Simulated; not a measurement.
# Zr8Br8I, a composed functional: a self-consistent calculation at fixed positions

Program: an electronic-structure code (development build), plane waves with its own PAW datasets. The cell is a crystal's, with a point defect. It was generated, and needn't be a real material.

## Input

Lengths are in Å, energies in eV and positions fractional. Keys for the starting density, mixing and convergence are left out.

```yaml
crystal:
  lattice:
    - [5.536201, 3.221146, -0.010805]
    - [-3.527866, 6.160082, -0.00789]
    - [-1.813829, 0.985706, 9.512919]
  atoms:
    - { symbol: Zr, position: [0.123098, 0.333884, 0.63382] }
    - { symbol: Zr, position: [0.095865, 0.842292, 0.635798] }
    - { symbol: Zr, position: [0.613661, 0.089999, 0.627666] }
    - { symbol: Zr, position: [0.614235, 0.585502, 0.636761] }
    - { symbol: Zr, position: [0.400574, 0.410065, 0.380086] }
    - { symbol: Zr, position: [0.398795, 0.904032, 0.371679] }
    - { symbol: Zr, position: [0.878469, 0.153778, 0.353988] }
    - { symbol: Zr, position: [0.881326, 0.633776, 0.370832] }
    - { symbol: Br, position: [0.19091, 0.192031, 0.172349] }
    - { symbol: Br, position: [0.200568, 0.689713, 0.185827] }
    - { symbol: Br, position: [0.705753, 0.461183, 0.171094] }
    - { symbol: Br, position: [0.684325, 0.963593, 0.161667] }
    - { symbol: Br, position: [0.304164, 0.040425, 0.827583] }
    - { symbol: Br, position: [0.300477, 0.541248, 0.808501] }
    - { symbol: Br, position: [0.809983, 0.303649, 0.830369] }
    - { symbol: Br, position: [0.805614, 0.788268, 0.833222] }
    - { symbol: I, position: [0.492093, 0.295386, 0.036298] }
kpoints:
  mp_grid: { grid: [3, 3, 2], shift: [0.0, 0.0, 0.0] }
magnetization:
  spin_polarized: false
scf:
  occupations: { method: fermi_dirac, width: 0.0114 }
  lower_state_search: "off"
hamiltonian:
  pseudopotentials: { kind: paw }
  xc: { exchange: { rpw86: 0.79, pbe: 0.21 }, correlation: pbe }
basis:
  ecutwfc: 420
```

## Result

- Free energy: -63761.9336 eV per cell, -3750.7020 eV per atom (its zero depends on the PAW datasets)
- Energy extrapolated to zero smearing: -63761.9310 eV per cell
- Valence electrons: 169
- k-points at the start of the run: 10
- Spin: not polarised

Electrons near each atom are the smooth valence density's integral over a sphere (radii in Å: Zr 1.40, Br 1.40, I 1.40). The spheres may overlap, only waves up to 11 Å⁻¹ are summed, and the values aren't ionic charges.

| Atom | Electrons |
|---|---|
| Zr 1 | 9.91 |
| Zr 2 | 9.87 |
| Zr 3 | 9.84 |
| Zr 4 | 9.91 |
| Zr 5 | 9.89 |
| Zr 6 | 9.85 |
| Zr 7 | 9.90 |
| Zr 8 | 9.90 |
| Br 9 | 6.30 |
| Br 10 | 6.17 |
| Br 11 | 6.53 |
| Br 12 | 6.23 |
| Br 13 | 6.18 |
| Br 14 | 6.31 |
| Br 15 | 6.18 |
| Br 16 | 6.15 |
| I 17 | 15.61 |

Long-wave Fourier components of the smooth valence density, as its integral over the cell times exp(-iG·r), in electrons:

| h k l | d, Å | Re | Im |
|---|---|---|---|
| 0 0 1 | 9.513 | -20.6 | -2.89 |
| 0 1 0 | 6.981 | -5.77 | -15.5 |
| 1 0 0 | 6.363 | -15.7 | 1.45 |
| 0 1 1 | 6.189 | -6.03 | -13.1 |
| 1 0 -1 | 5.594 | -13.6 | -4.10 |
| 0 1 -1 | 5.197 | 1.58 | -13.4 |
| 1 0 1 | 5.029 | -9.82 | 3.53 |
| 1 1 0 | 4.768 | 2.50 | 12.2 |
| 0 0 2 | 4.756 | -15.5 | -6.35 |
| 1 -1 0 | 4.639 | 4.14 | -13.0 |
| 1 -1 -1 | 4.552 | 5.21 | -14.3 |
| 1 1 1 | 4.329 | 3.53 | 9.48 |
| 0 1 2 | 4.311 | -8.75 | -11.2 |
| 1 1 -1 | 4.200 | 1.38 | 12.0 |

This state isn't known to be the ground state.
